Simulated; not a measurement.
# Fe2O4, PBE +U: a self-consistent calculation at fixed positions

Program: an electronic-structure code (development build), plane waves with its own PAW datasets. The cell is a known structure type with other elements put in, at an estimated volume. It was generated, and needn't be a real material.

## Input

Lengths are in Å, energies in eV and positions fractional. Keys for the starting density, mixing and convergence are left out.

```yaml
crystal:
  lattice:
    - [4.5166892, 0.0, 0.0]
    - [0.0, 4.5166892, 0.0]
    - [0.0, 0.0, 2.96905322]
  atoms:
    - { symbol: Fe, position: [0.0, 0.0, 0.0], spin: 4.0 }
    - { symbol: Fe, position: [0.5, 0.5, 0.5], spin: 4.0 }
    - { symbol: O, position: [0.304, 0.304, 0.0] }
    - { symbol: O, position: [0.696, 0.696, 0.0] }
    - { symbol: O, position: [0.804, 0.196, 0.5] }
    - { symbol: O, position: [0.196, 0.804, 0.5] }
kpoints:
  mp_grid: { grid: [4, 4, 6], shift: [0.5, 0.5, 0.0] }
magnetization:
  spin_polarized: true
scf:
  occupations: { method: fermi_dirac, width: 0.0845 }
hamiltonian:
  pseudopotentials: { kind: paw }
  xc: pbe
  hubbard:
    projectors: all-electron-ortho-atomic
    sites: [{ species: Fe, l: d, u_eff: 6.61 }]
basis:
  ecutwfc: 420
```

## Result

- Free energy: -11220.1820 eV per cell, -1870.0303 eV per atom (its zero depends on the PAW datasets)
- Energy extrapolated to zero smearing: -11220.1658 eV per cell
- Valence electrons: 56
- k-points at the start of the run: 12
- Spin: collinear
- Total spin moment of the cell: about 8.1 μB

Electrons near each atom are the smooth valence density's integral over a sphere (radii in Å: Fe 1.40, O 0.95). The spheres may overlap, only waves up to 11 Å⁻¹ are summed, and the values aren't ionic charges. The spin moments are the program's own, from other spheres that don't overlap.

| Atom | Electrons | Spin moment, μB |
|---|---|---|
| Fe 1 | 16.24 | 3.72 |
| Fe 2 | 16.24 | 3.72 |
| O 3 | 5.68 | -0.03 |
| O 4 | 5.68 | -0.03 |
| O 5 | 5.68 | -0.03 |
| O 6 | 5.68 | -0.03 |

Long-wave Fourier components of the smooth valence density, as its integral over the cell times exp(-iG·r), in electrons:

| h k l | d, Å | Re | Im |
|---|---|---|---|
| 1 1 0 | 3.194 | 24.8 | 0.00 |
| 1 -1 0 | 3.194 | 24.8 | 0.00 |
| 0 1 1 | 2.481 | 14.6 | 0.00 |
| 0 1 -1 | 2.481 | 14.6 | 0.00 |
| 1 0 1 | 2.481 | 14.6 | 0.00 |
| 1 0 -1 | 2.481 | 14.6 | 0.00 |
| 0 2 0 | 2.258 | 7.62 | 0.00 |
| 2 0 0 | 2.258 | 7.62 | 0.00 |
| 1 1 1 | 2.175 | -12.0 | 0.00 |
| 1 1 -1 | 2.175 | -12.0 | 0.00 |
| 1 -1 1 | 2.175 | 12.0 | 0.00 |
| 1 -1 -1 | 2.175 | 12.0 | 0.00 |
| 1 2 0 | 2.020 | 7.26 | 0.00 |
| 1 -2 0 | 2.020 | -7.26 | 0.00 |

This state isn't known to be the ground state.
